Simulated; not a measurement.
# BiSn, PBE: a self-consistent calculation at fixed positions

Program: an electronic-structure code (development build), plane waves with its own PAW datasets. The cell is a known structure type with other elements put in, then strained and with its atoms displaced. It was generated, and needn't be a real material.

## Input

Lengths are in Å, energies in eV and positions fractional. Keys for the starting density, mixing and convergence are left out.

```yaml
crystal:
  lattice:
    - [-0.059283, 3.039415, 3.037776]
    - [3.010383, 0.033817, 2.944676]
    - [3.034135, 2.970067, 0.010065]
  atoms:
    - { symbol: Bi, position: [0.52862, 0.470592, 0.491675] }
    - { symbol: Sn, position: [0.985149, 0.026516, 0.982839] }
kpoints:
  mp_grid: { grid: [5, 5, 5], shift: [0.5, 0.0, 0.0] }
magnetization:
  spin_polarized: false
scf:
  occupations: { method: fermi_dirac }
  lower_state_search: "off"
hamiltonian:
  pseudopotentials: { kind: paw }
  xc: pbe
basis:
  ecutwfc: 420
```

## Result

- Free energy: -18420.2311 eV per cell, -9210.1156 eV per atom (its zero depends on the PAW datasets)
- Energy extrapolated to zero smearing: -18420.2139 eV per cell
- Valence electrons: 29
- k-points at the start of the run: 63
- Spin: not polarised

Electrons near each atom are the smooth valence density's integral over a sphere (radii in Å: Bi 1.40, Sn 1.40). The spheres may overlap, only waves up to 11 Å⁻¹ are summed, and the values aren't ionic charges.

| Atom | Electrons |
|---|---|
| Bi 1 | 12.97 |
| Sn 2 | 12.31 |

Long-wave Fourier components of the smooth valence density, as its integral over the cell times exp(-iG·r), in electrons:

| h k l | d, Å | Re | Im |
|---|---|---|---|
| 1 0 0 | 3.559 | 0.11 | 2.52 |
| 1 1 1 | 3.468 | 0.04 | -0.21 |
| 0 0 1 | 3.450 | -0.01 | 0.50 |
| 0 1 0 | 3.414 | 0.08 | -3.14 |
| 0 1 1 | 3.051 | 16.0 | 1.41 |
| 1 0 1 | 2.986 | 15.7 | 0.62 |
| 1 1 0 | 2.984 | 15.9 | -0.55 |
| 1 0 -1 | 2.163 | 10.6 | -1.23 |
| 2 1 1 | 2.148 | 10.6 | 0.13 |
| 1 -1 0 | 2.146 | 10.1 | -0.29 |
| 1 1 2 | 2.122 | 10.4 | 1.33 |
| 1 2 1 | 2.105 | 10.1 | 0.40 |
| 0 1 -1 | 2.076 | 9.86 | -0.88 |
| 1 -1 -1 | 1.858 | 1.21 | 2.23 |

This state isn't known to be the ground state.
